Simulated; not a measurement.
# P6N10, r2SCAN: a self-consistent calculation at fixed positions

Program: an electronic-structure code (development build), plane waves with its own PAW datasets. The cell is strained, with displaced atoms. It was generated, and needn't be a real material.

## Input

Lengths are in Å, energies in eV and positions fractional. Keys for the starting density, mixing and convergence are left out.

```yaml
crystal:
  lattice:
    - [4.202025, 3.027206, 0.086464]
    - [4.099821, -2.884948, 0.041498]
    - [-0.255007, -3.0209, -8.510215]
  atoms:
    - { symbol: P, position: [0.52368, 0.496913, 0.003725] }
    - { symbol: P, position: [0.968504, 0.508066, 0.489373] }
    - { symbol: P, position: [0.02846, 0.905064, 0.692935] }
    - { symbol: P, position: [0.149382, 0.328747, 0.191986] }
    - { symbol: P, position: [0.467386, 0.066674, 0.794367] }
    - { symbol: P, position: [0.376728, 0.636543, 0.324181] }
    - { symbol: "N", position: [0.740776, 0.025793, 0.727898] }
    - { symbol: "N", position: [0.26772, 0.978536, 0.25275] }
    - { symbol: "N", position: [0.027853, 0.793829, 0.548862] }
    - { symbol: "N", position: [0.850866, 0.48962, 0.058947] }
    - { symbol: "N", position: [0.431653, 0.230114, 0.94853] }
    - { symbol: "N", position: [0.670867, 0.464723, 0.426615] }
    - { symbol: "N", position: [0.338217, 0.780376, 0.839375] }
    - { symbol: "N", position: [0.142167, 0.491412, 0.355331] }
    - { symbol: "N", position: [0.152755, 0.190094, 0.655316] }
    - { symbol: "N", position: [0.376365, 0.493302, 0.154151] }
kpoints:
  mp_grid: { grid: [4, 4, 2], shift: [0.0, 0.5, 0.5] }
magnetization:
  spin_polarized: false
scf:
  occupations: { method: gaussian, width: 0.0185 }
  lower_state_search: "off"
hamiltonian:
  pseudopotentials: { kind: paw }
  xc: r2scan
basis:
  ecutwfc: 500
```

## Result

- Free energy: -8406.4145 eV per cell, -525.4009 eV per atom (its zero depends on the PAW datasets)
- Energy extrapolated to zero smearing: -8406.4145 eV per cell
- Valence electrons: 80
- k-points at the start of the run: 16
- Spin: not polarised

Electrons near each atom are the smooth valence density's integral over a sphere (radii in Å: P 1.39, N 1.02). The spheres may overlap, only waves up to 11 Å⁻¹ are summed, and the values aren't ionic charges.

| Atom | Electrons |
|---|---|
| P 1 | 7.04 |
| P 2 | 6.90 |
| P 3 | 8.00 |
| P 4 | 7.27 |
| P 5 | 6.80 |
| P 6 | 7.99 |
| N 7 | 5.39 |
| N 8 | 5.38 |
| N 9 | 5.40 |
| N 10 | 5.35 |
| N 11 | 5.13 |
| N 12 | 5.55 |
| N 13 | 5.39 |
| N 14 | 5.45 |
| N 15 | 5.37 |
| N 16 | 5.37 |

Long-wave Fourier components of the smooth valence density, as its integral over the cell times exp(-iG·r), in electrons:

| h k l | d, Å | Re | Im |
|---|---|---|---|
| 0 0 1 | 8.483 | -1.60 | -0.75 |
| 1 0 -1 | 4.744 | -8.62 | -2.29 |
| 1 0 0 | 4.657 | -0.43 | -13.2 |
| 0 1 0 | 4.575 | -8.20 | -1.58 |
| 0 1 1 | 4.550 | -2.04 | 14.8 |
| 0 0 2 | 4.242 | -4.13 | -0.15 |
| 1 1 0 | 4.146 | 1.39 | 0.79 |
| 1 1 -1 | 3.784 | 3.87 | -1.33 |
| 1 0 -2 | 3.765 | 0.57 | 22.0 |
| 1 1 1 | 3.669 | -5.66 | -0.79 |
| 0 1 -1 | 3.651 | -1.19 | -22.6 |
| 1 0 1 | 3.637 | -18.6 | -0.36 |
| 0 1 2 | 3.612 | -18.8 | -3.85 |
| 1 1 -2 | 3.025 | -1.76 | 0.10 |

This state isn't known to be the ground state.
